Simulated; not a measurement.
# KGa4, r2SCAN: a self-consistent calculation at fixed positions

Program: an electronic-structure code (development build), plane waves with its own PAW datasets. The cell is a known structure type with other elements put in, then strained and with its atoms displaced. It was generated, and needn't be a real material.

## Input

Lengths are in Å, energies in eV and positions fractional. Keys for the starting density, mixing and convergence are left out.

```yaml
crystal:
  lattice:
    - [0.053063, 4.312355, 0.02219]
    - [4.357182, 0.053063, 0.002829]
    - [2.201698, 2.155847, -5.28709]
  atoms:
    - { symbol: K, position: [0.967169, 0.004221, 0.003583] }
    - { symbol: Ga, position: [0.372435, 0.360423, 0.193411] }
    - { symbol: Ga, position: [0.55029, 0.675542, 0.789477] }
    - { symbol: Ga, position: [0.785988, 0.196124, 0.495706] }
    - { symbol: Ga, position: [0.227571, 0.756488, 0.480151] }
kpoints:
  mp_grid: { grid: [5, 5, 4], shift: [0.5, 0.0, 0.5] }
magnetization:
  spin_polarized: false
scf:
  occupations: { method: fermi_dirac }
  lower_state_search: "off"
hamiltonian:
  pseudopotentials: { kind: paw }
  xc: r2scan
basis:
  ecutwfc: 500
```

## Result

- Free energy: -16703.3542 eV per cell, -3340.6708 eV per atom (its zero depends on the PAW datasets)
- Energy extrapolated to zero smearing: -16703.3292 eV per cell
- Valence electrons: 61
- k-points at the start of the run: 50
- Spin: not polarised

Electrons near each atom are the smooth valence density's integral over a sphere (radii in Å: K 1.40, Ga 1.40). The spheres may overlap, only waves up to 11 Å⁻¹ are summed, and the values aren't ionic charges.

| Atom | Electrons |
|---|---|
| K 1 | 7.96 |
| Ga 2 | 12.36 |
| Ga 3 | 12.37 |
| Ga 4 | 12.15 |
| Ga 5 | 12.06 |

Long-wave Fourier components of the smooth valence density, as its integral over the cell times exp(-iG·r), in electrons:

| h k l | d, Å | Re | Im |
|---|---|---|---|
| 0 0 1 | 5.299 | -8.66 | -1.52 |
| 0 1 0 | 4.031 | -1.25 | 1.71 |
| 0 1 1 | 4.028 | -16.6 | 0.23 |
| 1 0 0 | 4.008 | -7.30 | -3.14 |
| 1 0 1 | 3.979 | -13.7 | -3.63 |
| 1 1 1 | 3.103 | 4.39 | 0.70 |
| 1 -1 0 | 3.027 | 3.75 | 10.2 |
| 1 0 -1 | 2.746 | 6.53 | 2.18 |
| 0 1 -1 | 2.745 | 11.4 | -2.17 |
| 0 1 2 | 2.743 | 5.72 | 0.13 |
| 1 0 2 | 2.719 | 15.7 | 3.63 |
| 1 1 0 | 2.687 | 21.7 | 2.69 |
| 1 1 2 | 2.668 | 29.9 | 7.11 |
| 0 0 2 | 2.650 | 7.13 | 0.83 |

This state isn't known to be the ground state.
